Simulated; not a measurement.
# Cu2CaS2, PBE: a self-consistent calculation at fixed positions

Program: an electronic-structure code (development build), plane waves with its own PAW datasets. The cell is strained, with displaced atoms. It was generated, and needn't be a real material.

## Input

Lengths are in Å, energies in eV and positions fractional. Keys for the starting density, mixing and convergence are left out.

```yaml
crystal:
  lattice:
    - [1.874001, 3.403971, -0.045885]
    - [-1.8652, 3.39889, -0.086272]
    - [0.066864, -0.126323, 6.280674]
  atoms:
    - { symbol: Cu, position: [0.3088, 0.343382, 0.354644] }
    - { symbol: Cu, position: [0.618329, 0.691418, 0.617327] }
    - { symbol: Ca, position: [0.000478, 0.949976, 0.029407] }
    - { symbol: S, position: [0.320118, 0.367218, 0.751831] }
    - { symbol: S, position: [0.628669, 0.627755, 0.245846] }
kpoints:
  mp_grid: { grid: [6, 6, 3], shift: [0.0, 0.0, 0.5] }
magnetization:
  spin_polarized: false
scf:
  occupations: { method: fermi_dirac }
  lower_state_search: "off"
hamiltonian:
  pseudopotentials: { kind: paw }
  xc: pbe
basis:
  ecutwfc: 420
```

## Result

- Free energy: -16875.2060 eV per cell, -3375.0412 eV per atom (its zero depends on the PAW datasets)
- Energy extrapolated to zero smearing: -16875.2060 eV per cell
- Valence electrons: 60
- k-points at the start of the run: 56
- Spin: not polarised

Electrons near each atom are the smooth valence density's integral over a sphere (radii in Å: Cu 1.40, Ca 1.40, S 1.32). The spheres may overlap, only waves up to 11 Å⁻¹ are summed, and the values aren't ionic charges.

| Atom | Electrons |
|---|---|
| Cu 1 | 18.80 |
| Cu 2 | 18.71 |
| Ca 3 | 8.78 |
| S 4 | 5.53 |
| S 5 | 5.70 |

Long-wave Fourier components of the smooth valence density, as its integral over the cell times exp(-iG·r), in electrons:

| h k l | d, Å | Re | Im |
|---|---|---|---|
| 0 0 1 | 6.276 | -15.4 | -3.61 |
| 1 1 0 | 3.399 | -9.84 | -0.05 |
| 1 0 0 | 3.280 | -13.9 | -4.45 |
| 0 1 0 | 3.271 | -12.2 | 3.34 |
| 0 0 2 | 3.138 | -2.59 | -2.67 |
| 1 1 -1 | 3.040 | 0.72 | 3.34 |
| 0 1 -1 | 2.947 | 28.3 | -2.85 |
| 1 1 1 | 2.941 | 27.9 | 5.55 |
| 1 0 -1 | 2.908 | 29.4 | 4.31 |
| 1 0 1 | 2.907 | 3.21 | -2.37 |
| 0 1 1 | 2.857 | -0.98 | 0.98 |
| 1 1 -2 | 2.353 | 27.7 | 1.63 |
| 0 1 -2 | 2.309 | -15.3 | 8.83 |
| 1 0 -2 | 2.268 | -14.1 | 0.72 |

This state isn't known to be the ground state.
